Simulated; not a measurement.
# CdO, r2SCAN: a self-consistent calculation at fixed positions

Program: an electronic-structure code (development build), plane waves with its own PAW datasets. The cell is a known structure type with other elements put in, then strained and with its atoms displaced. It was generated, and needn't be a real material.

## Input

Lengths are in Å, energies in eV and positions fractional. Keys for the starting density, mixing and convergence are left out.

```yaml
crystal:
  lattice:
    - [-0.056706, 2.399291, 2.342454]
    - [2.357257, -0.089266, 2.375014]
    - [2.321795, 2.396389, -0.053804]
  atoms:
    - { symbol: Cd, position: [0.989993, 0.001235, 0.018996] }
    - { symbol: O, position: [0.510738, 0.515843, 0.502112] }
kpoints:
  mp_grid: { grid: [6, 6, 6], shift: [0.0, 0.0, 0.5] }
magnetization:
  spin_polarized: false
scf:
  occupations: { method: fermi_dirac }
  lower_state_search: "off"
hamiltonian:
  pseudopotentials: { kind: paw }
  xc: r2scan
basis:
  ecutwfc: 500
```

## Result

- Free energy: -8836.6149 eV per cell, -4418.3075 eV per atom (its zero depends on the PAW datasets)
- Energy extrapolated to zero smearing: -8836.6142 eV per cell
- Valence electrons: 26
- k-points at the start of the run: 108
- Spin: not polarised

Electrons near each atom are the smooth valence density's integral over a sphere (radii in Å: Cd 1.40, O 0.95). The spheres may overlap, only waves up to 11 Å⁻¹ are summed, and the values aren't ionic charges.

| Atom | Electrons |
|---|---|
| Cd 1 | 18.61 |
| O 2 | 5.60 |

Long-wave Fourier components of the smooth valence density, as the integral over the cell of the density times exp(-iG·r), in electrons:

| h k l | d, Å | Re | Im |
|---|---|---|---|
| 0 1 0 | 2.828 | 8.60 | 0.33 |
| 1 0 0 | 2.779 | 8.47 | 1.09 |
| 0 0 1 | 2.774 | 8.39 | -1.46 |
| 1 1 1 | 2.693 | 8.35 | -0.05 |
| 1 0 1 | 2.440 | 15.3 | -0.96 |
| 1 1 0 | 2.384 | 14.9 | 0.00 |
| 0 1 1 | 2.366 | 14.8 | -1.84 |
| 0 1 -1 | 1.737 | 9.99 | 0.65 |
| 1 -1 0 | 1.732 | 9.99 | 0.62 |
| 1 0 -1 | 1.688 | 9.46 | 1.21 |
| 2 1 1 | 1.675 | 9.38 | -0.55 |
| 1 2 1 | 1.671 | 9.32 | -1.13 |
| 1 1 2 | 1.667 | 9.20 | -1.73 |
| 1 -1 1 | 1.494 | 4.16 | -0.32 |

This state isn't known to be the ground state.
